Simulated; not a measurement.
# RbF3Co, a composed functional: a self-consistent calculation at fixed positions

Program: an electronic-structure code (development build), plane waves with its own PAW datasets. The cell is a known structure type with other elements put in, then strained and with its atoms displaced. It was generated, and needn't be a real material.

## Input

Lengths are in Å, energies in eV and positions fractional. Keys for the starting density, mixing and convergence are left out.

```yaml
crystal:
  lattice:
    - [4.047781, -0.015915, -0.010214]
    - [-0.015915, 4.118681, 0.021257]
    - [-0.010214, 0.021257, 4.074251]
  atoms:
    - { symbol: Rb, position: [0.981367, 0.983388, 0.005975], spin: 0.0 }
    - { symbol: F, position: [0.966707, 0.543986, 0.464401], spin: 0.0 }
    - { symbol: F, position: [0.507708, 0.040068, 0.473993], spin: 0.0 }
    - { symbol: F, position: [0.491543, 0.525501, 0.996306], spin: 0.0 }
    - { symbol: Co, position: [0.500699, 0.528086, 0.574651], spin: 3.0 }
kpoints:
  mp_grid: { grid: [3, 3, 3], shift: [0, 0, 0] }
magnetization:
  spin_polarized: true
scf:
  occupations: { method: gaussian, width: 0.0248 }
hamiltonian:
  pseudopotentials: { kind: paw }
  xc:
    exchange: hjs_pbesol
    correlation: pbesol
    exx: { coeff: 0.232, omega: 0.236 }
basis:
  ecutwfc: 420
```

## Result

The hybrid ran on the mesh above. Its free energy and density were then corrected to a 5×5×5 mesh, by adding the change that a PBEsol run showed between the two meshes.

- Free energy: -10743.3859 eV per cell, -2148.6772 eV per atom (its zero depends on the PAW datasets)
- Valence electrons: 47
- k-points at the start of the run: 14
- Spin: collinear
- Total spin moment of the cell: about 3.0 μB

Electrons near each atom are the smooth valence density's integral over a sphere (radii in Å: Rb 1.40, F 0.96, Co 1.39). The spheres may overlap, only waves up to 11 Å⁻¹ are summed, and the values aren't ionic charges. The spin moments are the program's own, from other spheres that don't overlap.

| Atom | Electrons | Spin moment, μB |
|---|---|---|
| Rb 1 | 7.51 | 0.00 |
| F 2 | 6.76 | 0.06 |
| F 3 | 6.74 | 0.06 |
| F 4 | 6.83 | 0.08 |
| Co 5 | 16.91 | 2.41 |

Long-wave Fourier components of the smooth valence density, as its integral over the cell times exp(-iG·r), in electrons:

| h k l | d, Å | Re | Im |
|---|---|---|---|
| 0 1 0 | 4.118 | -14.1 | 4.20 |
| 0 0 1 | 4.074 | -12.8 | 3.86 |
| 1 0 0 | 4.048 | -14.6 | 2.00 |
| 0 1 1 | 2.912 | 8.36 | -6.17 |
| 1 -1 0 | 2.898 | 11.2 | -0.35 |
| 0 1 -1 | 2.881 | 10.1 | 4.67 |
| 1 0 -1 | 2.879 | 9.25 | 4.86 |
| 1 1 0 | 2.876 | 10.6 | 0.06 |
| 1 0 1 | 2.864 | 9.81 | -7.32 |
| 1 -1 -1 | 2.374 | 8.01 | -4.12 |
| 1 1 1 | 2.353 | 8.08 | 6.82 |
| 1 -1 1 | 2.349 | 4.87 | 8.99 |
| 1 1 -1 | 2.345 | 5.61 | -6.46 |
| 0 2 0 | 2.059 | 22.2 | -8.46 |

This state isn't known to be the ground state.
